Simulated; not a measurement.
# Ho, r2SCAN: a self-consistent calculation at fixed positions

Program: an electronic-structure code (development build), plane waves with its own PAW datasets. The cell is a known structure type with other elements put in, at an estimated volume. It was generated, and needn't be a real material.

## Input

Lengths are in Å, energies in eV and positions fractional. Keys for the starting density, mixing and convergence are left out.

```yaml
crystal:
  lattice:
    - [0.0, 2.23584, 2.23584]
    - [2.23584, 0.0, 2.23584]
    - [2.23584, 2.23584, 0.0]
  atoms:
    - { symbol: Ho, position: [0.0, 0.0, 0.0] }
kpoints:
  mp_grid: { grid: [7, 7, 7], shift: [0.0, 0.0, 0.0] }
magnetization:
  spin_polarized: false
scf:
  occupations: { method: fermi_dirac }
  lower_state_search: standard
hamiltonian:
  pseudopotentials: { kind: paw }
  xc: r2scan
basis:
  ecutwfc: 500
```

## Result

- Free energy: -11327.4779 eV per cell, -11327.4779 eV per atom (its zero depends on the PAW datasets)
- Energy extrapolated to zero smearing: -11327.3320 eV per cell
- Valence electrons: 21
- k-points at the start of the run: 172 (the crystal's symmetry wasn't imposed)
- Spin: not polarised

Electrons near each atom are the smooth valence density's integral over a sphere (radii in Å: Ho 1.40). The spheres may overlap, only waves up to 11 Å⁻¹ are summed, and the values aren't ionic charges.

| Atom | Electrons |
|---|---|
| Ho 1 | 19.28 |

Long-wave Fourier components of the smooth valence density, as its integral over the cell times exp(-iG·r), in electrons:

| h k l | d, Å | Re | Im |
|---|---|---|---|
| 0 0 1 | 2.582 | 12.1 | 0.00 |
| 0 1 0 | 2.582 | 12.1 | 0.00 |
| 1 0 0 | 2.582 | 12.1 | 0.00 |
| 1 1 1 | 2.582 | 12.1 | 0.00 |
| 0 1 1 | 2.236 | 10.6 | 0.00 |
| 1 0 1 | 2.236 | 10.6 | 0.00 |
| 1 1 0 | 2.236 | 10.6 | 0.00 |
| 0 1 -1 | 1.581 | 6.62 | 0.00 |
| 1 0 -1 | 1.581 | 6.62 | 0.00 |
| 1 1 2 | 1.581 | 6.62 | 0.00 |
| 1 -1 0 | 1.581 | 6.62 | 0.00 |
| 1 2 1 | 1.581 | 6.62 | 0.00 |
| 2 1 1 | 1.581 | 6.62 | 0.00 |
| 0 1 2 | 1.348 | 4.74 | 0.00 |

This state isn't known to be the ground state.
